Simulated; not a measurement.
# C8Sc6Ir2, PBE: a self-consistent calculation at fixed positions

Program: an electronic-structure code (development build), plane waves with its own PAW datasets. The cell matches entry 1536114 of the Crystallography Open Database, at 0.997 times its volume per atom.

## Input

Lengths are in Å, energies in eV and positions fractional. Keys for the starting density, mixing and convergence are left out.

```yaml
crystal:
  lattice:
    - [5.593968, 0.0, 0.0]
    - [2.796984, -6.114344, 0.0]
    - [1.480749, 0.0, -5.394219]
  atoms:
    - { symbol: C, position: [0.2901, 0.2582, 0.9187] }
    - { symbol: C, position: [0.4517, 0.2582, 0.0813] }
    - { symbol: C, position: [0.7099, 0.7418, 0.0813] }
    - { symbol: C, position: [0.5483, 0.7418, 0.9187] }
    - { symbol: C, position: [0.0466, 0.7438, 0.4184] }
    - { symbol: C, position: [0.2096, 0.7438, 0.5816] }
    - { symbol: C, position: [0.9534, 0.2562, 0.5816] }
    - { symbol: C, position: [0.7904, 0.2562, 0.4184] }
    - { symbol: Sc, position: [0.18953, 0.62094, 0.0] }
    - { symbol: Sc, position: [0.81047, 0.37906, 0.0] }
    - { symbol: Sc, position: [0.30846, 0.38308, 0.5] }
    - { symbol: Sc, position: [0.69154, 0.61692, 0.5] }
    - { symbol: Sc, position: [0.761, 0.0, 0.7621] }
    - { symbol: Sc, position: [0.239, 0.0, 0.2379] }
    - { symbol: Ir, position: [0.27099, 0.0, 0.72876] }
    - { symbol: Ir, position: [0.72901, 0.0, 0.27124] }
kpoints:
  mp_grid: { grid: [4, 3, 4], shift: [0.0, 0.5, 0.5] }
magnetization:
  spin_polarized: false
scf:
  occupations: { method: fermi_dirac }
  lower_state_search: "off"
hamiltonian:
  pseudopotentials: { kind: paw }
  xc: pbe
basis:
  ecutwfc: 420
```

## Result

- Free energy: -38701.2091 eV per cell, -2418.8256 eV per atom (its zero depends on the PAW datasets)
- Energy extrapolated to zero smearing: -38701.1449 eV per cell
- Valence electrons: 132
- k-points at the start of the run: 24
- Spin: not polarised

Electrons near each atom are the smooth valence density's integral over a sphere (radii in Å: C 1.06, Sc 1.40, Ir 1.40). The spheres may overlap, only waves up to 11 Å⁻¹ are summed, and the values aren't ionic charges.

| Atom | Electrons |
|---|---|
| C 1 | 4.15 |
| C 2 | 4.15 |
| C 3 | 4.15 |
| C 4 | 4.15 |
| C 5 | 4.14 |
| C 6 | 4.14 |
| C 7 | 4.14 |
| C 8 | 4.14 |
| Sc 9 | 9.87 |
| Sc 10 | 9.87 |
| Sc 11 | 9.91 |
| Sc 12 | 9.91 |
| Sc 13 | 9.99 |
| Sc 14 | 9.99 |
| Ir 15 | 16.34 |
| Ir 16 | 16.34 |

Long-wave Fourier components of the smooth valence density, as its integral over the cell times exp(-iG·r), in electrons:

| h k l | d, Å | Re | Im |
|---|---|---|---|
| 0 1 0 | 6.114 | 19.5 | 0.00 |
| 0 0 1 | 5.394 | -2.41 | 0.00 |
| 1 0 0 | 4.936 | -2.18 | 0.00 |
| 1 1 0 | 4.936 | -2.18 | 0.00 |
| 1 0 1 | 4.180 | 12.7 | 0.00 |
| 1 1 1 | 4.180 | 12.7 | 0.00 |
| 0 1 1 | 4.045 | -1.98 | 0.00 |
| 0 1 -1 | 4.045 | -1.98 | 0.00 |
| 1 0 -1 | 3.268 | -11.2 | 0.00 |
| 1 1 -1 | 3.268 | -11.2 | 0.00 |
| 1 2 0 | 3.252 | -1.96 | 0.00 |
| 1 -1 0 | 3.252 | -1.96 | 0.00 |
| 0 2 0 | 3.057 | 16.2 | 0.00 |
| 1 2 1 | 3.005 | -8.23 | 0.00 |

This state isn't known to be the ground state.
